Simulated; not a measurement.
# Zn2Na2Sb2Ag2Rh2S2Ga2, a composed functional: a self-consistent calculation at fixed positions

Program: an electronic-structure code (development build), plane waves with its own PAW datasets. The cell is a stack of two films. It was generated, and needn't be a real material.

## Input

Lengths are in Å, energies in eV and positions fractional. Keys for the starting density, mixing and convergence are left out.

```yaml
crystal:
  lattice:
    - [4.270248, -0.007314, 0.014671]
    - [0.0142, -8.304173, -0.027448]
    - [0.032212, 0.03104, 9.203561]
  atoms:
    - { symbol: Zn, position: [0.708392, 0.097261, 0.355804] }
    - { symbol: Zn, position: [0.217559, 0.090762, 0.112697] }
    - { symbol: Na, position: [0.227859, 0.751425, 0.356644] }
    - { symbol: Na, position: [0.702673, 0.44406, 0.109199] }
    - { symbol: Sb, position: [0.218582, 0.320988, 0.365053] }
    - { symbol: Sb, position: [0.701677, 0.879511, 0.125219] }
    - { symbol: Ag, position: [0.865852, 0.55146, 0.850991] }
    - { symbol: Ag, position: [0.358946, 0.550465, 0.628268] }
    - { symbol: Rh, position: [0.879576, 0.045362, 0.83932] }
    - { symbol: Rh, position: [0.384518, 0.042638, 0.630564] }
    - { symbol: S, position: [0.387003, 0.748136, 0.835618] }
    - { symbol: S, position: [0.882077, 0.350362, 0.627662] }
    - { symbol: Ga, position: [0.366019, 0.175804, 0.836623] }
    - { symbol: Ga, position: [0.860263, 0.908083, 0.625188] }
kpoints:
  mp_grid: { grid: [4, 2, 2], shift: [0.0, 0.0, 0.5] }
magnetization:
  spin_polarized: false
scf:
  occupations: { method: fermi_dirac, width: 0.018 }
  lower_state_search: "off"
hamiltonian:
  pseudopotentials: { kind: paw }
  xc: { exchange: { rpw86: 0.75, pbe: 0.25 }, correlation: pbe }
basis:
  ecutwfc: 420
```

## Result

- Free energy: -60270.2091 eV per cell, -4305.0149 eV per atom (its zero depends on the PAW datasets)
- Energy extrapolated to zero smearing: -60270.2036 eV per cell
- Valence electrons: 182
- k-points at the start of the run: 8
- Spin: not polarised

Electrons near each atom are the smooth valence density's integral over a sphere (radii in Å: Zn 1.40, Na 1.40, Sb 1.40, Ag 1.40, Rh 1.40, S 1.32, Ga 1.40). The spheres may overlap, only waves up to 11 Å⁻¹ are summed, and the values aren't ionic charges.

| Atom | Electrons |
|---|---|
| Zn 1 | 11.10 |
| Zn 2 | 11.13 |
| Na 3 | 8.22 |
| Na 4 | 8.26 |
| Sb 5 | 12.99 |
| Sb 6 | 13.04 |
| Ag 7 | 18.00 |
| Ag 8 | 18.02 |
| Rh 9 | 16.32 |
| Rh 10 | 16.38 |
| S 11 | 5.15 |
| S 12 | 5.14 |
| Ga 13 | 12.44 |
| Ga 14 | 12.31 |

Long-wave Fourier components of the smooth valence density, as its integral over the cell times exp(-iG·r), in electrons:

| h k l | d, Å | Re | Im |
|---|---|---|---|
| 0 0 1 | 9.203 | -3.98 | 32.2 |
| 0 1 0 | 8.304 | 24.3 | -10.7 |
| 0 1 -1 | 6.186 | 8.32 | 4.81 |
| 0 1 1 | 6.145 | -2.13 | -1.47 |
| 0 0 2 | 4.602 | -22.1 | -4.08 |
| 1 0 0 | 4.270 | -3.02 | -0.45 |
| 0 2 0 | 4.152 | 39.0 | -20.6 |
| 0 1 -2 | 4.036 | -20.4 | 11.5 |
| 0 1 2 | 4.014 | 10.1 | -6.69 |
| 1 0 1 | 3.884 | 8.11 | 25.9 |
| 1 0 -1 | 3.863 | 10.7 | 21.1 |
| 1 1 0 | 3.803 | -14.2 | 10.1 |
| 0 2 -1 | 3.794 | -21.6 | -37.5 |
| 1 -1 0 | 3.792 | 11.3 | 4.36 |

This state isn't known to be the ground state.
